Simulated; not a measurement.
# Br2Sb2Se4Mn2, PBE: a self-consistent calculation at fixed positions

Program: an electronic-structure code (development build), plane waves with its own PAW datasets. The cell is a known structure type with other elements put in, then strained and with its atoms displaced. It was generated, and needn't be a real material.

## Input

Lengths are in Å, energies in eV and positions fractional. Keys for the starting density, mixing and convergence are left out.

```yaml
crystal:
  lattice:
    - [-0.07916, 4.002416, 0.030383]
    - [6.613717, -2.131827, 0.07487]
    - [0.084475, -0.080447, -9.871984]
  atoms:
    - { symbol: Br, position: [0.370321, 0.731205, 0.921513] }
    - { symbol: Br, position: [0.635198, 0.275189, 0.077689] }
    - { symbol: Sb, position: [0.283681, 0.580065, 0.313286] }
    - { symbol: Sb, position: [0.684139, 0.403244, 0.681326] }
    - { symbol: Se, position: [0.070571, 0.146605, 0.730869] }
    - { symbol: Se, position: [0.942503, 0.849132, 0.265049] }
    - { symbol: Se, position: [0.354803, 0.719629, 0.553322] }
    - { symbol: Se, position: [0.638796, 0.274533, 0.449764] }
    - { symbol: Mn, position: [0.004915, 0.996212, 0.498564] }
    - { symbol: Mn, position: [0.986742, 0.999774, 0.996999] }
kpoints:
  mp_grid: { grid: [5, 3, 2], shift: [0.5, 0.5, 0.0] }
magnetization:
  spin_polarized: false
scf:
  occupations: { method: fermi_dirac }
  lower_state_search: "off"
hamiltonian:
  pseudopotentials: { kind: paw }
  xc: pbe
basis:
  ecutwfc: 420
```

## Result

- Free energy: -48208.7361 eV per cell, -4820.8736 eV per atom (its zero depends on the PAW datasets)
- Energy extrapolated to zero smearing: -48208.4685 eV per cell
- Valence electrons: 138
- k-points at the start of the run: 16
- Spin: not polarised

Electrons near each atom are the smooth valence density's integral over a sphere (radii in Å: Br 1.40, Sb 1.40, Se 1.40, Mn 1.40). The spheres may overlap, only waves up to 11 Å⁻¹ are summed, and the values aren't ionic charges.

| Atom | Electrons |
|---|---|
| Br 1 | 5.99 |
| Br 2 | 5.99 |
| Sb 3 | 12.99 |
| Sb 4 | 13.08 |
| Se 5 | 15.04 |
| Se 6 | 14.99 |
| Se 7 | 15.00 |
| Se 8 | 15.07 |
| Mn 9 | 14.20 |
| Mn 10 | 13.86 |

Long-wave Fourier components of the smooth valence density, as its integral over the cell times exp(-iG·r), in electrons:

| h k l | d, Å | Re | Im |
|---|---|---|---|
| 0 0 1 | 9.871 | -32.2 | 0.22 |
| 0 1 0 | 6.571 | 15.9 | -0.63 |
| 0 1 -1 | 5.484 | -10.6 | -0.27 |
| 0 1 1 | 5.456 | 30.1 | 1.83 |
| 0 0 2 | 4.936 | 10.4 | -0.91 |
| 0 1 -2 | 3.957 | 21.8 | -0.71 |
| 0 1 2 | 3.936 | 12.8 | 0.67 |
| 1 -1 0 | 3.869 | 18.2 | -1.16 |
| 1 0 0 | 3.785 | 18.8 | -1.17 |
| 1 -1 -1 | 3.620 | 13.2 | 0.53 |
| 1 -1 1 | 3.586 | 7.51 | 3.46 |
| 1 0 -1 | 3.554 | 9.26 | 3.85 |
| 1 0 1 | 3.514 | 10.3 | -0.27 |
| 0 0 3 | 3.290 | 12.8 | 1.88 |

This state isn't known to be the ground state.
